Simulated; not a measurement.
# As2Ag2Sr, PBE: a self-consistent calculation at fixed positions

Program: an electronic-structure code (development build), plane waves with its own PAW datasets. The cell is a known structure type with other elements put in, then strained and with its atoms displaced. It was generated, and needn't be a real material.

## Input

Lengths are in Å, energies in eV and positions fractional. Keys for the starting density, mixing and convergence are left out.

```yaml
crystal:
  lattice:
    - [0.00132, 4.524588, 0.008365]
    - [4.52523, 0.00132, 0.01348]
    - [2.247149, 2.252947, -5.383411]
  atoms:
    - { symbol: As, position: [0.399214, 0.402635, 0.228895] }
    - { symbol: As, position: [0.592543, 0.572244, 0.766511] }
    - { symbol: Ag, position: [0.721991, 0.246841, 0.48633] }
    - { symbol: Ag, position: [0.2371, 0.769745, 0.519619] }
    - { symbol: Sr, position: [0.996109, 0.992603, 0.003515] }
kpoints:
  mp_grid: { grid: [4, 4, 4], shift: [0.5, 0.0, 0.0] }
magnetization:
  spin_polarized: false
scf:
  occupations: { method: fermi_dirac }
  lower_state_search: "off"
hamiltonian:
  pseudopotentials: { kind: paw }
  xc: pbe
basis:
  ecutwfc: 420
```

## Result

- Free energy: -28439.6554 eV per cell, -5687.9311 eV per atom (its zero depends on the PAW datasets)
- Energy extrapolated to zero smearing: -28439.6327 eV per cell
- Valence electrons: 78
- k-points at the start of the run: 32
- Spin: not polarised

Electrons near each atom are the smooth valence density's integral over a sphere (radii in Å: As 1.40, Ag 1.40, Sr 1.40). The spheres may overlap, only waves up to 11 Å⁻¹ are summed, and the values aren't ionic charges.

| Atom | Electrons |
|---|---|
| As 1 | 14.14 |
| As 2 | 14.14 |
| Ag 3 | 18.17 |
| Ag 4 | 18.13 |
| Sr 5 | 8.01 |

Long-wave Fourier components of the smooth valence density, as its integral over the cell times exp(-iG·r), in electrons:

| h k l | d, Å | Re | Im |
|---|---|---|---|
| 0 0 1 | 5.394 | -22.4 | 0.49 |
| 0 1 0 | 4.182 | -12.1 | -1.45 |
| 1 0 0 | 4.178 | -14.8 | -0.55 |
| 1 0 1 | 4.167 | -5.01 | -0.12 |
| 0 1 1 | 4.164 | -13.5 | -0.82 |
| 1 1 1 | 3.200 | -1.05 | 1.12 |
| 1 -1 0 | 3.199 | -0.24 | -5.97 |
| 0 1 -1 | 2.824 | 12.8 | 0.75 |
| 1 0 -1 | 2.820 | 11.9 | 0.11 |
| 1 0 2 | 2.810 | 10.9 | 0.06 |
| 0 1 2 | 2.807 | 24.7 | 0.89 |
| 1 1 0 | 2.761 | 35.4 | 2.91 |
| 1 -1 1 | 2.753 | 31.0 | 3.49 |
| 1 -1 -1 | 2.749 | 27.9 | 4.59 |

This state isn't known to be the ground state.
